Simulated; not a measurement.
# O6ReBBa2, r2SCAN: a self-consistent calculation at fixed positions

Program: an electronic-structure code (development build), plane waves with its own PAW datasets. The cell is a known structure type with other elements put in, then strained and with its atoms displaced. It was generated, and needn't be a real material.

## Input

Lengths are in Å, energies in eV and positions fractional. Keys for the starting density, mixing and convergence are left out.

```yaml
crystal:
  lattice:
    - [0.033932, 4.023588, 3.919382]
    - [4.08588, 0.069909, 3.883405]
    - [4.238956, 4.140686, -0.083167]
  atoms:
    - { symbol: O, position: [0.75658, 0.217791, 0.278983] }
    - { symbol: O, position: [0.253644, 0.753123, 0.227663] }
    - { symbol: O, position: [0.206184, 0.772737, 0.749434] }
    - { symbol: O, position: [0.765122, 0.226811, 0.756344] }
    - { symbol: O, position: [0.263631, 0.235586, 0.734937] }
    - { symbol: O, position: [0.695648, 0.791933, 0.253052] }
    - { symbol: Re, position: [0.013586, 0.969362, 0.0123] }
    - { symbol: B, position: [0.523963, 0.464417, 0.534866] }
    - { symbol: Ba, position: [0.279487, 0.223575, 0.236481] }
    - { symbol: Ba, position: [0.779313, 0.740106, 0.743094] }
kpoints:
  mp_grid: { grid: [4, 4, 4], shift: [0.0, 0.5, 0.0] }
magnetization:
  spin_polarized: false
scf:
  occupations: { method: methfessel_paxton, width: 0.0197 }
  lower_state_search: "off"
hamiltonian:
  pseudopotentials: { kind: paw }
  xc: r2scan
basis:
  ecutwfc: 500
```

## Result

- Free energy: -26379.5551 eV per cell, -2637.9555 eV per atom (its zero depends on the PAW datasets)
- Energy extrapolated to zero smearing: -26379.5551 eV per cell
- Valence electrons: 74
- k-points at the start of the run: 32
- Spin: not polarised

Electrons near each atom are the smooth valence density's integral over a sphere (radii in Å: O 0.95, Re 1.40, B 1.15, Ba 1.40). The spheres may overlap, only waves up to 11 Å⁻¹ are summed, and the values aren't ionic charges.

| Atom | Electrons |
|---|---|
| O 1 | 5.63 |
| O 2 | 5.72 |
| O 3 | 5.70 |
| O 4 | 5.69 |
| O 5 | 5.65 |
| O 6 | 5.67 |
| Re 7 | 14.19 |
| B 8 | 2.04 |
| Ba 9 | 7.45 |
| Ba 10 | 7.42 |

Long-wave Fourier components of the smooth valence density, as its integral over the cell times exp(-iG·r), in electrons:

| h k l | d, Å | Re | Im |
|---|---|---|---|
| 0 0 1 | 4.801 | 9.00 | -0.34 |
| 1 1 1 | 4.671 | 8.24 | 0.58 |
| 1 0 0 | 4.624 | 9.00 | -0.73 |
| 0 1 0 | 4.571 | 14.2 | 1.62 |
| 0 1 1 | 4.141 | 11.3 | 0.58 |
| 1 0 1 | 4.044 | 11.0 | 1.08 |
| 1 1 0 | 3.942 | 11.4 | 3.03 |
| 1 1 2 | 2.961 | 6.74 | 0.03 |
| 1 0 -1 | 2.897 | 6.58 | -5.12 |
| 0 1 -1 | 2.838 | 5.47 | 4.69 |
| 1 -1 0 | 2.830 | 4.97 | -2.15 |
| 1 2 1 | 2.814 | 5.66 | 2.67 |
| 2 1 1 | 2.807 | 5.64 | -2.09 |
| 0 1 2 | 2.536 | 4.14 | 0.48 |

This state isn't known to be the ground state.
